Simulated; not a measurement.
# YTaBa2O6, PBE: a self-consistent calculation at fixed positions

Program: an electronic-structure code (development build), plane waves with its own PAW datasets. The cell is strained, with displaced atoms. It was generated, and needn't be a real material.

## Input

Lengths are in Å, energies in eV and positions fractional. Keys for the starting density, mixing and convergence are left out.

```yaml
crystal:
  lattice:
    - [-0.005936, 4.35988, 4.323321]
    - [4.32752, -0.000919, 4.318304]
    - [4.331671, 4.359013, -0.005069]
  atoms:
    - { symbol: "Y", position: [0.939033, 0.026914, 0.012483] }
    - { symbol: Ta, position: [0.516801, 0.513243, 0.500939] }
    - { symbol: Ba, position: [0.255078, 0.246994, 0.243912] }
    - { symbol: Ba, position: [0.736705, 0.768657, 0.734482] }
    - { symbol: O, position: [0.746301, 0.274338, 0.257924] }
    - { symbol: O, position: [0.261081, 0.698972, 0.271763] }
    - { symbol: O, position: [0.282056, 0.73331, 0.739408] }
    - { symbol: O, position: [0.751925, 0.268154, 0.751299] }
    - { symbol: O, position: [0.253204, 0.283121, 0.723748] }
    - { symbol: O, position: [0.730189, 0.746703, 0.265571] }
kpoints:
  mp_grid: { grid: [4, 4, 4], shift: [0.5, 0.0, 0.5] }
magnetization:
  spin_polarized: false
scf:
  occupations: { method: fermi_dirac }
  lower_state_search: "off"
hamiltonian:
  pseudopotentials: { kind: paw }
  xc: pbe
basis:
  ecutwfc: 420
```

## Result

- Free energy: -29099.7287 eV per cell, -2909.9729 eV per atom (its zero depends on the PAW datasets)
- Energy extrapolated to zero smearing: -29099.7287 eV per cell
- Valence electrons: 80
- k-points at the start of the run: 32
- Spin: not polarised

Electrons near each atom are the smooth valence density's integral over a sphere (radii in Å: Y 1.40, Ta 1.40, Ba 1.40, O 0.95). The spheres may overlap, only waves up to 11 Å⁻¹ are summed, and the values aren't ionic charges.

| Atom | Electrons |
|---|---|
| Y 1 | 9.29 |
| Ta 2 | 11.48 |
| Ba 3 | 7.33 |
| Ba 4 | 7.33 |
| O 5 | 5.69 |
| O 6 | 5.60 |
| O 7 | 5.67 |
| O 8 | 5.75 |
| O 9 | 5.61 |
| O 10 | 5.77 |

Long-wave Fourier components of the smooth valence density, as the integral over the cell of the density times exp(-iG·r), in electrons:

| h k l | d, Å | Re | Im |
|---|---|---|---|
| 1 0 0 | 5.014 | -5.25 | 3.86 |
| 0 0 1 | 5.013 | -4.84 | -0.58 |
| 0 1 0 | 5.006 | -5.93 | -0.71 |
| 1 1 1 | 5.005 | -1.29 | 2.81 |
| 1 0 1 | 4.360 | 15.3 | 1.42 |
| 0 1 1 | 4.333 | 15.4 | -2.96 |
| 1 1 0 | 4.323 | 15.1 | 0.05 |
| 1 -1 0 | 3.074 | 9.56 | 6.51 |
| 1 1 2 | 3.073 | 9.82 | 1.69 |
| 0 1 -1 | 3.070 | 10.5 | -2.56 |
| 2 1 1 | 3.070 | 8.77 | -0.45 |
| 1 0 -1 | 3.064 | 9.58 | 2.51 |
| 1 2 1 | 3.057 | 9.40 | 0.89 |
| 2 0 1 | 2.626 | -1.57 | 4.24 |

This state isn't known to be the ground state.
